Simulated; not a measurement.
# Mn2, HSE06: a self-consistent calculation at fixed positions

Program: an electronic-structure code (development build), plane waves with its own PAW datasets. The cell is strained, with displaced atoms. It was generated, and needn't be a real material.

## Input

Lengths are in Å, energies in eV and positions fractional. Keys for the starting density, mixing and convergence are left out.

```yaml
crystal:
  lattice:
    - [-1.718383, 0.008014, 1.70592]
    - [1.719734, 0.040148, 1.707272]
    - [0.032135, 3.417744, 0.048162]
  atoms:
    - { symbol: Mn, position: [0.000224, 0.014652, 0.022446], spin: 4.5 }
    - { symbol: Mn, position: [0.502814, 0.505215, 0.506544], spin: 4.5 }
kpoints:
  mp_grid: { grid: [7, 7, 5], shift: [0, 0, 0] }
magnetization:
  spin_polarized: true
scf:
  occupations: { method: fermi_dirac }
hamiltonian:
  pseudopotentials: { kind: paw }
  xc: hse06
basis:
  ecutwfc: 420
```

## Result

- Free energy: -7793.5474 eV per cell, -3896.7737 eV per atom (its zero depends on the PAW datasets)
- Energy extrapolated to zero smearing: -7793.5290 eV per cell
- Valence electrons: 30
- k-points at the start of the run: 123
- Spin: collinear
- Total spin moment of the cell: about 0.6 μB

Electrons near each atom are the smooth valence density's integral over a sphere (radii in Å: Mn 1.40). The spheres may overlap, only waves up to 11 Å⁻¹ are summed, and the values aren't ionic charges. The spin moments are the program's own, from other spheres that don't overlap.

| Atom | Electrons | Spin moment, μB |
|---|---|---|
| Mn 1 | 15.61 | -2.47 |
| Mn 2 | 15.50 | 3.11 |

Long-wave Fourier components of the smooth valence density, as its integral over the cell times exp(-iG·r), in electrons:

| h k l | d, Å | Re | Im |
|---|---|---|---|
| 0 0 1 | 3.416 | -0.04 | -1.13 |
| 0 1 0 | 2.422 | -0.03 | -0.53 |
| 1 0 0 | 2.421 | 0.00 | 0.15 |
| 0 1 1 | 2.008 | 14.7 | -2.28 |
| 1 0 1 | 1.982 | 14.6 | -1.48 |
| 1 0 -1 | 1.969 | 14.5 | 1.19 |
| 0 1 -1 | 1.946 | 14.4 | 0.41 |
| 1 -1 0 | 1.719 | 12.4 | 0.66 |
| 0 0 2 | 1.708 | 12.1 | -2.24 |
| 1 1 0 | 1.706 | 12.3 | -0.89 |
| 1 -1 -1 | 1.547 | -0.21 | 0.92 |
| 1 1 1 | 1.544 | -0.20 | -0.74 |
| 1 -1 1 | 1.524 | -0.07 | -0.12 |
| 1 1 -1 | 1.509 | -0.07 | 0.29 |

This state isn't known to be the ground state.
